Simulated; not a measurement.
# NdPd2, PBE: a self-consistent calculation at fixed positions

Program: an electronic-structure code (development build), plane waves with its own PAW datasets. The cell matches entry 1542014 of the Crystallography Open Database, at 1.042 times its volume per atom.

## Input

Lengths are in Å, energies in eV and positions fractional. Keys for the starting density, mixing and convergence are left out.

```yaml
crystal:
  lattice:
    - [-2.09041138, 2.09041138, 5.00705228]
    - [2.09041138, -2.09041138, 5.00705228]
    - [2.09041138, 2.09041138, -5.00705228]
  atoms:
    - { symbol: Nd, position: [0.0, 0.0, 0.0] }
    - { symbol: Pd, position: [0.75, 0.25, 0.5] }
    - { symbol: Pd, position: [0.25, 0.75, 0.5] }
kpoints:
  mp_grid: { grid: [5, 5, 6], shift: [0.0, 0.0, 0.5] }
magnetization:
  spin_polarized: true
scf:
  occupations: { method: fermi_dirac }
hamiltonian:
  pseudopotentials: { kind: paw }
  xc: pbe
basis:
  ecutwfc: 420
```

## Result

- Free energy: -21277.4603 eV per cell, -7092.4868 eV per atom (its zero depends on the PAW datasets)
- Energy extrapolated to zero smearing: -21277.3596 eV per cell
- Valence electrons: 50
- k-points at the start of the run: 75 (the crystal's symmetry wasn't imposed)
- Spin: collinear
- Total spin moment of the cell: about 3.6 μB

Electrons near each atom are the smooth valence density's integral over a sphere (radii in Å: Nd 1.40, Pd 1.40). The spheres may overlap, only waves up to 11 Å⁻¹ are summed, and the values aren't ionic charges. The spin moments are the program's own, from other spheres that don't overlap.

| Atom | Electrons | Spin moment, μB |
|---|---|---|
| Nd 1 | 11.44 | 3.47 |
| Pd 2 | 17.07 | -0.04 |
| Pd 3 | 17.07 | -0.04 |

Long-wave Fourier components of the smooth valence density, as its integral over the cell times exp(-iG·r), in electrons:

| h k l | d, Å | Re | Im |
|---|---|---|---|
| 1 1 -1 | 5.007 | -20.6 | 0.00 |
| 1 0 -1 | 3.858 | 8.49 | 0.00 |
| 0 1 0 | 3.858 | 8.49 | 0.00 |
| 0 1 -1 | 3.858 | 8.49 | 0.00 |
| 1 0 0 | 3.858 | 8.49 | 0.00 |
| 1 -1 0 | 2.956 | -16.4 | 0.00 |
| 0 0 1 | 2.956 | -16.4 | 0.00 |
| 1 2 -2 | 2.609 | 5.48 | 0.00 |
| 1 2 -1 | 2.609 | 5.48 | 0.00 |
| 2 1 -2 | 2.609 | 5.48 | 0.00 |
| 2 1 -1 | 2.609 | 5.49 | 0.00 |
| 1 1 -2 | 2.546 | 25.4 | 0.00 |
| 2 0 -1 | 2.546 | 25.4 | 0.00 |
| 0 2 -1 | 2.546 | 25.4 | 0.00 |

This state isn't known to be the ground state. An open f shell has many self-consistent states, and a run often ends in a higher one.
